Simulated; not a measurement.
# AlLi, PBE: a self-consistent calculation at fixed positions

Program: an electronic-structure code (development build), plane waves with its own PAW datasets. The cell is a crystal's, with a point defect. It was generated, and needn't be a real material.

## Input

Lengths are in Å, energies in eV and positions fractional. Keys for the starting density, mixing and convergence are left out.

```yaml
crystal:
  lattice:
    - [0.003837, 2.989525, 3.115429]
    - [2.933096, 0.009795, 3.109471]
    - [2.968717, 3.019188, -0.025826]
  atoms:
    - { symbol: Al, position: [0.041749, 0.024738, 0.972938] }
    - { symbol: Li, position: [0.481652, 0.477888, 0.541196] }
kpoints:
  mp_grid: { grid: [5, 5, 5], shift: [0.5, 0.5, 0.5] }
magnetization:
  spin_polarized: false
scf:
  occupations: { method: fermi_dirac }
  lower_state_search: "off"
hamiltonian:
  pseudopotentials: { kind: paw }
  xc: pbe
basis:
  ecutwfc: 420
```

## Result

- Free energy: -741.0928 eV per cell, -370.5464 eV per atom (its zero depends on the PAW datasets)
- Energy extrapolated to zero smearing: -741.0721 eV per cell
- Valence electrons: 6
- k-points at the start of the run: 63
- Spin: not polarised

Electrons near each atom are the smooth valence density's integral over a sphere (radii in Å: Al 1.40, Li 1.40). The spheres may overlap, only waves up to 11 Å⁻¹ are summed, and the values aren't ionic charges.

| Atom | Electrons |
|---|---|
| Al 1 | 1.62 |
| Li 2 | 2.48 |

Long-wave Fourier components of the smooth valence density, as the integral over the cell of the density times exp(-iG·r), in electrons:

| h k l | d, Å | Re | Im |
|---|---|---|---|
| 0 0 1 | 3.525 | -1.12 | 0.66 |
| 1 1 1 | 3.486 | -1.21 | -0.19 |
| 1 0 0 | 3.478 | -1.21 | -0.44 |
| 0 1 0 | 3.469 | -1.19 | -0.40 |
| 1 1 0 | 3.125 | 2.19 | 0.26 |
| 1 0 1 | 2.999 | 2.14 | -0.29 |
| 0 1 1 | 2.949 | 2.08 | -0.20 |
| 0 1 -1 | 2.171 | 1.41 | 0.60 |
| 2 1 1 | 2.157 | 1.52 | 0.18 |
| 1 0 -1 | 2.156 | 1.41 | 0.57 |
| 1 2 1 | 2.134 | 1.50 | 0.21 |
| 1 1 2 | 2.117 | 1.45 | -0.40 |
| 1 -1 0 | 2.089 | 1.48 | -0.03 |
| 1 1 -1 | 1.878 | -1.34 | -0.67 |

This state isn't known to be the ground state.
